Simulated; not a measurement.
# Sc4As4Se4, PBE with spin-orbit coupling: a self-consistent calculation at fixed positions

Program: an electronic-structure code (development build), plane waves with its own PAW datasets. The cell is a known structure type with other elements put in, at an estimated volume. It was generated, and needn't be a real material.

## Input

Lengths are in Å, energies in eV and positions fractional. Keys for the starting density, mixing and convergence are left out.

```yaml
crystal:
  lattice:
    - [6.2474, 0.0, 0.0]
    - [0.0, 6.2474, 0.0]
    - [0.0, 0.0, 6.2474]
  atoms:
    - { symbol: Sc, position: [0.0001, 0.0001, 0.0001] }
    - { symbol: Sc, position: [0.4999, 0.9999, 0.5001] }
    - { symbol: Sc, position: [0.5001, 0.4999, 0.9999] }
    - { symbol: Sc, position: [0.9999, 0.5001, 0.4999] }
    - { symbol: As, position: [0.6208, 0.6208, 0.6208] }
    - { symbol: As, position: [0.8792, 0.3792, 0.1208] }
    - { symbol: As, position: [0.1208, 0.8792, 0.3792] }
    - { symbol: As, position: [0.3792, 0.1208, 0.8792] }
    - { symbol: Se, position: [0.3789, 0.3789, 0.3789] }
    - { symbol: Se, position: [0.1211, 0.6211, 0.8789] }
    - { symbol: Se, position: [0.8789, 0.1211, 0.6211] }
    - { symbol: Se, position: [0.6211, 0.8789, 0.1211] }
kpoints:
  mp_grid: { grid: [3, 3, 3], shift: [0.0, 0.0, 0.0] }
magnetization:
  noncollinear: true
  spin_orbit: true
scf:
  occupations: { method: fermi_dirac }
hamiltonian:
  pseudopotentials: { kind: paw_fr }
  xc: pbe
basis:
  ecutwfc: 420
```

## Result

- Free energy: -49854.4233 eV per cell, -4154.5353 eV per atom (its zero depends on the PAW datasets)
- Energy extrapolated to zero smearing: -49854.4135 eV per cell
- Valence electrons: 168
- k-points at the start of the run: 4
- Spin: spinor wavefunctions, with every site's spin moment under 0.01 μB

Electrons near each atom are the smooth valence density's integral over a sphere (radii in Å: Sc 1.40, As 1.40, Se 1.40). The spheres may overlap, only waves up to 11 Å⁻¹ are summed, and the values aren't ionic charges.

| Atom | Electrons |
|---|---|
| Sc 1 | 9.80 |
| Sc 2 | 9.80 |
| Sc 3 | 9.80 |
| Sc 4 | 9.80 |
| As 5 | 14.18 |
| As 6 | 14.18 |
| As 7 | 14.18 |
| As 8 | 14.18 |
| Se 9 | 15.16 |
| Se 10 | 15.16 |
| Se 11 | 15.16 |
| Se 12 | 15.16 |

Long-wave Fourier components of the smooth valence density, as its integral over the cell times exp(-iG·r), in electrons:

| h k l | d, Å | Re | Im |
|---|---|---|---|
| 0 1 1 | 4.418 | 0.00 | 1.67 |
| 0 1 -1 | 4.418 | 0.00 | 1.67 |
| 1 0 1 | 4.418 | 0.00 | 1.67 |
| 1 0 -1 | 4.418 | 0.00 | -1.67 |
| 1 1 0 | 4.418 | 0.00 | 1.67 |
| 1 -1 0 | 4.418 | 0.00 | 1.67 |
| 1 1 1 | 3.607 | -6.33 | 1.35 |
| 1 1 -1 | 3.607 | -6.33 | -1.35 |
| 1 -1 1 | 3.607 | -6.33 | -1.35 |
| 1 -1 -1 | 3.607 | -6.33 | 1.35 |
| 0 0 2 | 3.124 | 30.5 | 0.00 |
| 0 2 0 | 3.124 | 30.5 | 0.00 |
| 2 0 0 | 3.124 | 30.5 | 0.00 |
| 0 1 2 | 2.794 | 0.00 | -2.33 |

This state isn't known to be the ground state.
